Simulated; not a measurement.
# KLi2CoO5, PBE +U: a self-consistent calculation at fixed positions

Program: an electronic-structure code (development build), plane waves with its own PAW datasets. The cell is a known structure type with other elements put in, then strained and with its atoms displaced. It was generated, and needn't be a real material.

## Input

Lengths are in Å, energies in eV and positions fractional. Keys for the starting density, mixing and convergence are left out.

```yaml
crystal:
  lattice:
    - [-0.001402, 5.526045, -0.002945]
    - [3.545973, -0.0009, 0.001858]
    - [1.769415, 2.765492, -5.460623]
  atoms:
    - { symbol: K, position: [0.000516, 0.995236, 0.000349] }
    - { symbol: Li, position: [0.719987, 0.214775, 0.568898] }
    - { symbol: Li, position: [0.29618, 0.797699, 0.401845] }
    - { symbol: Co, position: [0.503702, 0.537059, 0.982516] }
    - { symbol: O, position: [0.503622, 0.980048, 0.997609] }
    - { symbol: O, position: [0.132714, 0.376778, 0.286443] }
    - { symbol: O, position: [0.612066, 0.341438, 0.277606] }
    - { symbol: O, position: [0.87663, 0.61066, 0.721597] }
    - { symbol: O, position: [0.371931, 0.639863, 0.732016] }
  symmetry: { detect: false, time_reversal: true }
kpoints:
  mp_grid: { grid: [4, 5, 4], shift: [0.5, 0.5, 0.5] }
magnetization:
  spin_polarized: true
scf:
  occupations: { method: fermi_dirac }
  lower_state_search: "off"
hamiltonian:
  pseudopotentials: { kind: paw }
  xc: pbe
  hubbard:
    projectors: all-electron-ortho-atomic
    sites: [{ species: Co, l: d, u_eff: 5.04 }]
basis:
  ecutwfc: 420
```

## Result

- Free energy: -9902.0484 eV per cell, -1100.2276 eV per atom (its zero depends on the PAW datasets)
- Energy extrapolated to zero smearing: -9901.9647 eV per cell
- Valence electrons: 62
- k-points at the start of the run: 40
- Spin: collinear
- Total spin moment of the cell: about 0.0 μB

Electrons near each atom are the smooth valence density's integral over a sphere (radii in Å: K 1.40, Li 1.40, Co 1.39, O 0.95). The spheres may overlap, only waves up to 11 Å⁻¹ are summed, and the values aren't ionic charges. The spin moments are the program's own, from other spheres that don't overlap.

| Atom | Electrons | Spin moment, μB |
|---|---|---|
| K 1 | 7.94 | 0.01 |
| Li 2 | 2.78 | 0.00 |
| Li 3 | 2.82 | -0.01 |
| Co 4 | 17.92 | -2.04 |
| O 5 | 5.79 | -0.24 |
| O 6 | 5.41 | 0.65 |
| O 7 | 5.38 | 0.75 |
| O 8 | 5.43 | 0.52 |
| O 9 | 5.42 | 0.54 |

Eigenvalues of the Hubbard occupation matrices (spin up; spin down):

- Co 4 3d: 0.29 0.31 0.36 0.41 1.00; 0.82 0.88 0.99 0.99 0.99

Long-wave Fourier components of the smooth valence density, as its integral over the cell times exp(-iG·r), in electrons:

| h k l | d, Å | Re | Im |
|---|---|---|---|
| 0 0 1 | 5.460 | 19.8 | 1.45 |
| 1 0 1 | 4.933 | -15.0 | -0.64 |
| 1 0 0 | 4.929 | -14.6 | -0.14 |
| 0 1 0 | 3.374 | -13.9 | 3.16 |
| 0 1 1 | 3.372 | -13.1 | 2.23 |
| 1 0 2 | 3.041 | -7.39 | -1.91 |
| 1 0 -1 | 3.038 | -9.07 | 1.02 |
| 1 -1 0 | 2.985 | 7.67 | 3.15 |
| 1 1 1 | 2.984 | 11.9 | -2.22 |
| 2 0 1 | 2.763 | 7.65 | 0.64 |
| 0 0 2 | 2.730 | 6.41 | 3.86 |
| 1 -1 1 | 2.621 | 14.4 | 3.85 |
| 1 1 0 | 2.619 | 14.3 | -2.76 |
| 1 1 2 | 2.618 | 13.9 | -1.27 |

This state isn't known to be the ground state.
